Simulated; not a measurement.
# SmRbO2, PBE +U: a self-consistent calculation at fixed positions

Program: an electronic-structure code (development build), plane waves with its own PAW datasets. The cell is a known structure type with other elements put in, then strained and with its atoms displaced. It was generated, and needn't be a real material.

## Input

Lengths are in Å, energies in eV and positions fractional. Keys for the starting density, mixing and convergence are left out.

```yaml
crystal:
  lattice:
    - [1.892259, 3.154406, 0.107717]
    - [-1.851291, 3.130752, -0.036332]
    - [0.244772, -2.021114, 6.554111]
  atoms:
    - { symbol: Sm, position: [0.507979, 0.456027, 0.520238] }
    - { symbol: Rb, position: [0.95919, 0.115113, 0.999706] }
    - { symbol: O, position: [0.248411, 0.171703, 0.672911] }
    - { symbol: O, position: [0.837537, 0.820025, 0.381991] }
kpoints:
  mp_grid: { grid: [6, 6, 3], shift: [0.5, 0.0, 0.5] }
magnetization:
  spin_polarized: true
scf:
  occupations: { method: fermi_dirac }
hamiltonian:
  pseudopotentials: { kind: paw }
  xc: pbe
  hubbard:
    projectors: all-electron-ortho-atomic
    sites: [{ species: Sm, l: f, u_eff: 3.91 }]
basis:
  ecutwfc: 420
```

## Result

- Free energy: -12649.9779 eV per cell, -3162.4945 eV per atom (its zero depends on the PAW datasets)
- Energy extrapolated to zero smearing: -12649.9779 eV per cell
- Valence electrons: 37
- k-points at the start of the run: 54
- Spin: collinear
- Total spin moment of the cell: about 5.0 μB

Electrons near each atom are the smooth valence density's integral over a sphere (radii in Å: Sm 1.40, Rb 1.40, O 0.95). The spheres may overlap, only waves up to 11 Å⁻¹ are summed, and the values aren't ionic charges. The spin moments are the program's own, from other spheres that don't overlap.

| Atom | Electrons | Spin moment, μB |
|---|---|---|
| Sm 1 | 13.92 | 4.78 |
| Rb 2 | 7.49 | 0.00 |
| O 3 | 5.66 | -0.05 |
| O 4 | 5.69 | -0.05 |

Eigenvalues of the Hubbard occupation matrices (spin up; spin down):

- Sm 1 4f: 0.04 0.09 1.00 1.00 1.00 1.00 1.00; 0.00 0.01 0.01 0.01 0.01 0.02 0.04

Long-wave Fourier components of the smooth valence density, as its integral over the cell times exp(-iG·r), in electrons:

| h k l | d, Å | Re | Im |
|---|---|---|---|
| 0 0 1 | 6.562 | -13.3 | 2.98 |
| 0 0 2 | 3.281 | 11.3 | -1.49 |
| 1 0 0 | 3.225 | -2.23 | 0.91 |
| 0 1 0 | 3.126 | -1.10 | -5.26 |
| 1 1 -1 | 3.092 | -5.31 | -4.96 |
| 0 1 -1 | 3.089 | 2.39 | -1.20 |
| 1 1 0 | 3.012 | 5.63 | 1.71 |
| 1 0 -1 | 2.998 | 4.15 | 2.57 |
| 1 0 1 | 2.801 | 16.4 | -2.72 |
| 1 1 -2 | 2.622 | 16.8 | 2.63 |
| 0 1 1 | 2.615 | 13.6 | -1.71 |
| 0 1 -2 | 2.550 | 1.71 | -3.69 |
| 1 1 1 | 2.482 | 2.76 | -5.21 |
| 1 0 -2 | 2.405 | 2.64 | -0.14 |

This state isn't known to be the ground state. An open f shell has many self-consistent states, and a run often ends in a higher one.
